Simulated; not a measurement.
# SnRb2Br6, PBE: a self-consistent calculation at fixed positions

Program: an electronic-structure code (development build), plane waves with its own PAW datasets. The cell is a known structure type with other elements put in, then strained and with its atoms displaced. It was generated, and needn't be a real material.

## Input

Lengths are in Å, energies in eV and positions fractional. Keys for the starting density, mixing and convergence are left out.

```yaml
crystal:
  lattice:
    - [0.038211, 5.252104, 5.300469]
    - [5.317079, 0.001467, 5.337213]
    - [5.315119, 5.286889, 0.003426]
  atoms:
    - { symbol: Sn, position: [0.496548, 0.499915, 0.502208] }
    - { symbol: Rb, position: [0.747713, 0.745613, 0.756422] }
    - { symbol: Rb, position: [0.248215, 0.248622, 0.254559] }
    - { symbol: Br, position: [0.253036, 0.745346, 0.739768] }
    - { symbol: Br, position: [0.747283, 0.256753, 0.745437] }
    - { symbol: Br, position: [0.737571, 0.253405, 0.262118] }
    - { symbol: Br, position: [0.270605, 0.736425, 0.255498] }
    - { symbol: Br, position: [0.737669, 0.752418, 0.258963] }
    - { symbol: Br, position: [0.260173, 0.24901, 0.744744] }
kpoints:
  mp_grid: { grid: [3, 3, 3], shift: [0.0, 0.5, 0.5] }
magnetization:
  spin_polarized: false
scf:
  occupations: { method: fermi_dirac, width: 0.1037 }
  lower_state_search: "off"
hamiltonian:
  pseudopotentials: { kind: paw }
  xc: pbe
basis:
  ecutwfc: 420
```

## Result

- Free energy: -29268.6369 eV per cell, -3252.0708 eV per atom (its zero depends on the PAW datasets)
- Energy extrapolated to zero smearing: -29268.6369 eV per cell
- Valence electrons: 74
- k-points at the start of the run: 14
- Spin: not polarised

Electrons near each atom are the smooth valence density's integral over a sphere (radii in Å: Sn 1.40, Rb 1.40, Br 1.40). The spheres may overlap, only waves up to 11 Å⁻¹ are summed, and the values aren't ionic charges.

| Atom | Electrons |
|---|---|
| Sn 1 | 12.29 |
| Rb 2 | 7.44 |
| Rb 3 | 7.44 |
| Br 4 | 6.11 |
| Br 5 | 6.09 |
| Br 6 | 6.11 |
| Br 7 | 6.14 |
| Br 8 | 6.10 |
| Br 9 | 6.10 |

Long-wave Fourier components of the smooth valence density, as its integral over the cell times exp(-iG·r), in electrons:

| h k l | d, Å | Re | Im |
|---|---|---|---|
| 1 1 1 | 6.130 | -12.9 | -0.08 |
| 0 1 0 | 6.127 | -12.9 | -0.04 |
| 0 0 1 | 6.125 | -13.4 | 0.17 |
| 1 0 0 | 6.071 | -14.0 | -0.20 |
| 1 1 0 | 5.317 | 8.49 | -0.20 |
| 0 1 1 | 5.297 | 8.52 | 0.11 |
| 1 0 1 | 5.269 | 8.56 | 1.20 |
| 1 2 1 | 3.767 | 11.9 | -0.03 |
| 0 1 -1 | 3.754 | 11.9 | 0.52 |
| 1 1 2 | 3.748 | 11.9 | -0.47 |
| 1 0 -1 | 3.738 | 11.9 | -0.01 |
| 2 1 1 | 3.731 | 11.9 | 1.60 |
| 1 -1 0 | 3.723 | 11.9 | 0.64 |
| 1 2 0 | 3.213 | -8.38 | -0.18 |

This state isn't known to be the ground state.
